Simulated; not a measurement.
# CsSbF6, RPBE: a self-consistent calculation at fixed positions

Program: an electronic-structure code (development build), plane waves with its own PAW datasets. The cell is strained, with displaced atoms. It was generated, and needn't be a real material.

## Input

Lengths are in Å, energies in eV and positions fractional. Keys for the starting density, mixing and convergence are left out.

```yaml
crystal:
  lattice:
    - [3.936872, 2.305917, 2.724188]
    - [-3.979979, 2.278331, 2.808911]
    - [-0.045443, -4.47924, 2.679539]
  atoms:
    - { symbol: Cs, position: [0.484686, 0.497064, 0.508509] }
    - { symbol: Sb, position: [0.001723, 0.005265, 0.011545] }
    - { symbol: F, position: [0.193142, 0.30567, 0.886034] }
    - { symbol: F, position: [0.912636, 0.215137, 0.278582] }
    - { symbol: F, position: [0.292052, 0.927479, 0.190535] }
    - { symbol: F, position: [0.807582, 0.753206, 0.068861] }
    - { symbol: F, position: [0.078663, 0.803446, 0.719809] }
    - { symbol: F, position: [0.724372, 0.075267, 0.792719] }
kpoints:
  mp_grid: { grid: [4, 4, 4], shift: [0.5, 0.5, 0.0] }
magnetization:
  spin_polarized: false
scf:
  occupations: { method: fermi_dirac }
  lower_state_search: "off"
hamiltonian:
  pseudopotentials: { kind: paw }
  xc: rpbe
total_charge: -1
basis:
  ecutwfc: 420
```

## Result

- Free energy: -17031.2307 eV per cell, -2128.9038 eV per atom (its zero depends on the PAW datasets)
- Energy extrapolated to zero smearing: -17031.1849 eV per cell
- Valence electrons: 67
- k-points at the start of the run: 32
- Spin: not polarised

Electrons near each atom are the smooth valence density's integral over a sphere (radii in Å: Cs 1.40, Sb 1.40, F 0.96). The spheres may overlap, only waves up to 11 Å⁻¹ are summed, and the values aren't ionic charges.

| Atom | Electrons |
|---|---|
| Cs 1 | 6.75 |
| Sb 2 | 15.37 |
| F 3 | 6.75 |
| F 4 | 6.82 |
| F 5 | 6.84 |
| F 6 | 6.94 |
| F 7 | 6.80 |
| F 8 | 6.83 |

Long-wave Fourier components of the smooth valence density, as its integral over the cell times exp(-iG·r), in electrons:

| h k l | d, Å | Re | Im |
|---|---|---|---|
| 0 1 0 | 5.325 | 19.1 | -0.52 |
| 1 0 0 | 5.247 | 19.2 | -0.35 |
| 0 0 1 | 5.158 | 18.5 | 1.30 |
| 1 -1 0 | 3.958 | 14.8 | 2.64 |
| 1 0 -1 | 3.933 | 14.8 | 0.31 |
| 0 1 -1 | 3.908 | 16.3 | 2.70 |
| 1 1 0 | 3.551 | 13.8 | 1.73 |
| 0 1 1 | 3.530 | 15.0 | -0.43 |
| 1 0 1 | 3.467 | 15.1 | 0.75 |
| 1 -1 -1 | 3.170 | 12.9 | -0.49 |
| 1 1 -1 | 3.158 | 13.3 | 1.61 |
| 1 -1 1 | 3.111 | 11.2 | 2.01 |
| 1 1 1 | 2.736 | -19.3 | -0.48 |
| 0 2 0 | 2.663 | -1.38 | 3.95 |

This state isn't known to be the ground state.
